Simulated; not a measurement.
# Hf2Si2Se2, r2SCAN: a self-consistent calculation at fixed positions

Program: an electronic-structure code (development build), plane waves with its own PAW datasets. The cell is strained, with displaced atoms. It was generated, and needn't be a real material.

## Input

Lengths are in Å, energies in eV and positions fractional. Keys for the starting density, mixing and convergence are left out.

```yaml
crystal:
  lattice:
    - [3.748863, 0.010342, -0.027179]
    - [0.010342, 3.698374, -0.001031]
    - [-0.062294, -0.002364, 8.307554]
  atoms:
    - { symbol: Hf, position: [0.046395, 0.486988, 0.242759] }
    - { symbol: Hf, position: [0.535786, 0.944461, 0.741798] }
    - { symbol: Si, position: [0.019729, 0.985603, 0.004747] }
    - { symbol: Si, position: [0.486843, 0.513558, 0.969738] }
    - { symbol: Se, position: [0.947583, 0.495851, 0.586359] }
    - { symbol: Se, position: [0.509925, 0.96697, 0.382689] }
kpoints:
  mp_grid: { grid: [5, 5, 2], shift: [0.0, 0.0, 0.0] }
magnetization:
  spin_polarized: false
scf:
  occupations: { method: fermi_dirac }
  lower_state_search: "off"
hamiltonian:
  pseudopotentials: { kind: paw }
  xc: r2scan
basis:
  ecutwfc: 500
```

## Result

- Free energy: -43705.5783 eV per cell, -7284.2630 eV per atom (its zero depends on the PAW datasets)
- Energy extrapolated to zero smearing: -43705.5544 eV per cell
- Valence electrons: 92
- k-points at the start of the run: 26
- Spin: not polarised

Electrons near each atom are the smooth valence density's integral over a sphere (radii in Å: Hf 1.40, Si 1.40, Se 1.40). The spheres may overlap, only waves up to 11 Å⁻¹ are summed, and the values aren't ionic charges.

| Atom | Electrons |
|---|---|
| Hf 1 | 23.89 |
| Hf 2 | 23.96 |
| Si 3 | 3.50 |
| Si 4 | 3.55 |
| Se 5 | 15.20 |
| Se 6 | 15.19 |

Long-wave Fourier components of the smooth valence density, as its integral over the cell times exp(-iG·r), in electrons:

| h k l | d, Å | Re | Im |
|---|---|---|---|
| 0 0 1 | 8.307 | -17.5 | -1.81 |
| 0 0 2 | 4.153 | -29.7 | -1.91 |
| 1 0 0 | 3.748 | -0.99 | 3.11 |
| 0 1 0 | 3.698 | -1.37 | 7.66 |
| 1 0 -1 | 3.436 | 12.0 | 18.3 |
| 1 0 1 | 3.398 | -10.1 | -27.4 |
| 0 1 -1 | 3.379 | 5.97 | -23.6 |
| 0 1 1 | 3.378 | -6.32 | 20.3 |
| 1 0 -2 | 2.803 | 1.63 | 21.9 |
| 0 0 3 | 2.769 | 8.33 | 2.44 |
| 0 1 -2 | 2.763 | -0.86 | -22.8 |
| 1 0 2 | 2.763 | 6.19 | -16.7 |
| 0 1 2 | 2.761 | -4.80 | 14.8 |
| 1 1 0 | 2.640 | -49.0 | -3.59 |

This state isn't known to be the ground state.
